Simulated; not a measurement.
# Ga, a composed functional: a self-consistent calculation at fixed positions

Program: an electronic-structure code (development build), plane waves with its own PAW datasets. The system is an isolated atom, molecule or cluster in a periodic box.

## Input

Lengths are in Å, energies in eV and positions fractional. Keys for the starting density, mixing and convergence are left out.

```yaml
crystal:
  lattice:
    - [8.279044, 0.0, 0.0]
    - [0.0, 8.100898, 0.0]
    - [0.0, 0.0, 8.009161]
  atoms:
    - { symbol: Ga, position: [0.5, 0.5, 0.5], spin: 1.0 }
kpoints:
  mp_grid: { grid: [1, 1, 1], shift: [0, 0, 0] }
magnetization:
  spin_polarized: true
scf:
  occupations: { method: gaussian, width: 0.042 }
hamiltonian:
  pseudopotentials: { kind: paw }
  xc: { preset: r2scan0, exx: 0.392 }
basis:
  ecutwfc: 500
```

## Result

- Free energy: -3785.7369 eV per cell, -3785.7369 eV per atom (its zero depends on the PAW datasets)
- Valence electrons: 13
- Spin: collinear
- Total spin moment of the cell: about 1.0 μB

Electrons near each atom are the smooth valence density's integral over a sphere (radii in Å: Ga 1.40). The spheres may overlap, only waves up to 11 Å⁻¹ are summed, and the values aren't ionic charges. The spin moments are the program's own, from other spheres that don't overlap.

| Atom | Electrons | Spin moment, μB |
|---|---|---|
| Ga 1 | 11.48 | 0.98 |

Long-wave Fourier components of the smooth valence density, as its integral over the cell times exp(-iG·r), in electrons:

| h k l | d, Å | Re | Im |
|---|---|---|---|
| 1 0 0 | 8.279 | -12.1 | 0.00 |
| 0 1 0 | 8.101 | -12.1 | 0.00 |
| 0 0 1 | 8.009 | -12.2 | 0.00 |
| 1 1 0 | 5.790 | 11.1 | 0.00 |
| 1 -1 0 | 5.790 | 11.6 | 0.00 |
| 1 0 1 | 5.756 | 11.5 | 0.00 |
| 1 0 -1 | 5.756 | 11.5 | 0.00 |
| 0 1 1 | 5.696 | 11.5 | 0.00 |
| 0 1 -1 | 5.696 | 11.5 | 0.00 |
| 1 1 1 | 4.692 | -10.7 | 0.00 |
| 1 1 -1 | 4.692 | -10.7 | 0.00 |
| 1 -1 1 | 4.692 | -11.0 | 0.00 |
| 1 -1 -1 | 4.692 | -11.0 | 0.00 |
| 2 0 0 | 4.139 | 10.2 | 0.00 |

This state isn't known to be the ground state.
